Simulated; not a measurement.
# BaCu2S2, a composed functional: a self-consistent calculation at fixed positions

Program: an electronic-structure code (development build), plane waves with its own PAW datasets. The cell is a known structure type with other elements put in, then strained and with its atoms displaced. It was generated, and needn't be a real material.

## Input

Lengths are in Å, energies in eV and positions fractional. Keys for the starting density, mixing and convergence are left out.

```yaml
crystal:
  lattice:
    - [4.254815, 0.085075, -0.076055]
    - [-2.05373, 3.604239, 0.057612]
    - [-0.124748, 0.037091, 6.91599]
  atoms:
    - { symbol: Ba, position: [0.998178, 0.989859, 0.994677], spin: 0.0 }
    - { symbol: Cu, position: [0.351531, 0.707131, 0.615887], spin: 1.0 }
    - { symbol: Cu, position: [0.663996, 0.343385, 0.357758], spin: 1.0 }
    - { symbol: S, position: [0.338517, 0.633374, 0.244553], spin: 0.0 }
    - { symbol: S, position: [0.712842, 0.357851, 0.709242], spin: 0.0 }
kpoints:
  mp_grid: { grid: [3, 3, 2], shift: [0, 0, 0] }
magnetization:
  spin_polarized: true
scf:
  occupations: { method: fermi_dirac }
hamiltonian:
  pseudopotentials: { kind: paw }
  xc: { exchange: pbesol, correlation: pbesol, exx: { coeff: 0.276 } }
basis:
  ecutwfc: 420
```

## Result

The hybrid ran on the mesh above. Its free energy and density were then corrected to a 5×5×3 mesh, by adding the change that a PBEsol run showed between the two meshes.

- Free energy: -20879.6447 eV per cell, -4175.9289 eV per atom (its zero depends on the PAW datasets)
- Valence electrons: 60
- k-points at the start of the run: 10
- Spin: collinear, with every site's spin moment under 0.01 μB

Electrons near each atom are the smooth valence density's integral over a sphere (radii in Å: Ba 1.40, Cu 1.40, S 1.32). The spheres may overlap, only waves up to 11 Å⁻¹ are summed, and the values aren't ionic charges.

| Atom | Electrons |
|---|---|
| Ba 1 | 7.41 |
| Cu 2 | 18.33 |
| Cu 3 | 18.41 |
| S 4 | 5.40 |
| S 5 | 5.38 |

Long-wave Fourier components of the smooth valence density, as its integral over the cell times exp(-iG·r), in electrons:

| h k l | d, Å | Re | Im |
|---|---|---|---|
| 0 0 1 | 6.912 | -17.9 | -1.94 |
| 1 0 0 | 3.738 | -15.6 | 1.35 |
| 0 1 0 | 3.644 | -12.8 | 2.25 |
| 1 -1 0 | 3.608 | -14.9 | -1.44 |
| 0 0 2 | 3.456 | -3.45 | -1.84 |
| 1 0 -1 | 3.324 | 3.13 | -1.03 |
| 1 0 1 | 3.253 | 28.4 | 1.29 |
| 1 -1 -1 | 3.248 | 28.7 | 2.16 |
| 0 1 1 | 3.240 | -2.52 | 2.11 |
| 0 1 -1 | 3.208 | 27.4 | -6.21 |
| 1 -1 1 | 3.152 | 1.58 | -1.76 |
| 1 0 -2 | 2.571 | 26.0 | -5.42 |
| 1 -1 -2 | 2.543 | -17.7 | -0.15 |
| 0 1 2 | 2.523 | 29.0 | 1.02 |

This state isn't known to be the ground state.
